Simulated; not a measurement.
# Mg2Cd6, a composed functional: a self-consistent calculation at fixed positions

Program: an electronic-structure code (development build), plane waves with its own PAW datasets. The cell is a slab in vacuum. It was generated, and needn't be a real material.

## Input

Lengths are in Å, energies in eV and positions fractional. Keys for the starting density, mixing and convergence are left out.

```yaml
crystal:
  lattice:
    - [6.050996, 0.0, 0.0]
    - [0.08757, 4.977233, 0.0]
    - [0.0, 0.0, 15.76948]
  atoms:
    - { symbol: Mg, position: [0.011963, 0.263278, 0.22471] }
    - { symbol: Mg, position: [0.509178, 0.741774, 0.108041] }
    - { symbol: Cd, position: [0.756587, 0.256361, 0.054706] }
    - { symbol: Cd, position: [0.997191, 0.749497, 0.111037] }
    - { symbol: Cd, position: [0.248028, 0.250814, 0.052739] }
    - { symbol: Cd, position: [0.758486, 0.750222, 0.276877] }
    - { symbol: Cd, position: [0.514164, 0.245766, 0.22257] }
    - { symbol: Cd, position: [0.257746, 0.747339, 0.283693] }
kpoints:
  mp_grid: { grid: [3, 4, 1], shift: [0.0, 0.0, 0.0] }
magnetization:
  spin_polarized: false
scf:
  occupations: { method: fermi_dirac }
  lower_state_search: "off"
hamiltonian:
  pseudopotentials: { kind: paw }
  xc: { exchange: slater, correlation: pbe }
basis:
  ecutwfc: 420
```

## Result

- Free energy: -52155.8513 eV per cell, -6519.4814 eV per atom (its zero depends on the PAW datasets)
- Energy extrapolated to zero smearing: -52155.7919 eV per cell
- Valence electrons: 140
- k-points at the start of the run: 7
- Spin: not polarised

Electrons near each atom are the smooth valence density's integral over a sphere (radii in Å: Mg 1.40, Cd 1.40). The spheres may overlap, only waves up to 11 Å⁻¹ are summed, and the values aren't ionic charges.

| Atom | Electrons |
|---|---|
| Mg 1 | 8.87 |
| Mg 2 | 8.86 |
| Cd 3 | 18.71 |
| Cd 4 | 18.75 |
| Cd 5 | 18.69 |
| Cd 6 | 18.71 |
| Cd 7 | 18.74 |
| Cd 8 | 18.68 |

Long-wave Fourier components of the smooth valence density, as its integral over the cell times exp(-iG·r), in electrons:

| h k l | d, Å | Re | Im |
|---|---|---|---|
| 0 0 1 | 15.770 | 57.3 | -99.4 |
| 0 0 2 | 7.885 | -26.7 | -46.2 |
| 1 0 0 | 6.050 | 1.11 | 1.75 |
| 1 0 1 | 5.649 | 7.76 | 3.89 |
| 1 0 -1 | 5.649 | 4.24 | -0.99 |
| 0 0 3 | 5.256 | 11.9 | -0.29 |
| 0 1 0 | 4.977 | -1.78 | 0.04 |
| 1 0 2 | 4.800 | 12.4 | -7.41 |
| 1 0 -2 | 4.800 | 6.90 | 4.50 |
| 0 1 1 | 4.746 | 11.9 | -21.6 |
| 0 1 -1 | 4.746 | -14.1 | -23.8 |
| 0 1 2 | 4.209 | -16.4 | -26.7 |
| 0 1 -2 | 4.209 | 16.0 | -28.5 |
| 1 0 3 | 3.968 | -0.59 | -16.7 |

This state isn't known to be the ground state.
